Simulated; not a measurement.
# NbC, PBE with spin-orbit coupling: a self-consistent calculation at fixed positions

Program: an electronic-structure code (development build), plane waves with its own PAW datasets. The cell is a known structure type with other elements put in, at an estimated volume. It was generated, and needn't be a real material.

## Input

Lengths are in Å, energies in eV and positions fractional. Keys for the starting density, mixing and convergence are left out.

```yaml
crystal:
  lattice:
    - [0.0, 2.248937, 2.248937]
    - [2.248937, 0.0, 2.248937]
    - [2.248937, 2.248937, 0.0]
  atoms:
    - { symbol: Nb, position: [0.0, 0.0, 0.0], spin: 1, spin_axis: [0.70711, 0.70711, 0.0] }
    - { symbol: C, position: [0.5, 0.5, 0.5] }
kpoints:
  mp_grid: { grid: [7, 7, 7], shift: [0.0, 0.0, 0.0] }
magnetization:
  noncollinear: true
  spin_orbit: true
scf:
  occupations: { method: fermi_dirac }
hamiltonian:
  pseudopotentials: { kind: paw_fr }
  xc: pbe
basis:
  ecutwfc: 420
```

## Result

- Free energy: -4805.3246 eV per cell, -2402.6623 eV per atom (its zero depends on the PAW datasets)
- Energy extrapolated to zero smearing: -4805.3128 eV per cell
- Valence electrons: 17
- k-points at the start of the run: 64
- Spin: spinor wavefunctions, with every site's spin moment under 0.01 μB

Electrons near each atom are the smooth valence density's integral over a sphere (radii in Å: Nb 1.40, C 1.06). The spheres may overlap, only waves up to 11 Å⁻¹ are summed, and the values aren't ionic charges.

| Atom | Electrons |
|---|---|
| Nb 1 | 11.64 |
| C 2 | 3.97 |

Long-wave Fourier components of the smooth valence density, as its integral over the cell times exp(-iG·r), in electrons:

| h k l | d, Å | Re | Im |
|---|---|---|---|
| 0 1 0 | 2.597 | 3.64 | 0.00 |
| 1 0 0 | 2.597 | 3.64 | 0.00 |
| 1 1 1 | 2.597 | 3.64 | 0.00 |
| 0 0 1 | 2.597 | 3.64 | 0.00 |
| 0 1 1 | 2.249 | 6.13 | 0.00 |
| 1 0 1 | 2.249 | 6.13 | 0.00 |
| 1 1 0 | 2.249 | 6.13 | 0.00 |
| 1 1 2 | 1.590 | 2.72 | 0.00 |
| 1 -1 0 | 1.590 | 2.72 | 0.00 |
| 0 1 -1 | 1.590 | 2.72 | 0.00 |
| 1 0 -1 | 1.590 | 2.72 | 0.00 |
| 1 2 1 | 1.590 | 2.72 | 0.00 |
| 2 1 1 | 1.590 | 2.72 | 0.00 |
| 1 2 2 | 1.356 | 1.00 | 0.00 |

This state isn't known to be the ground state.
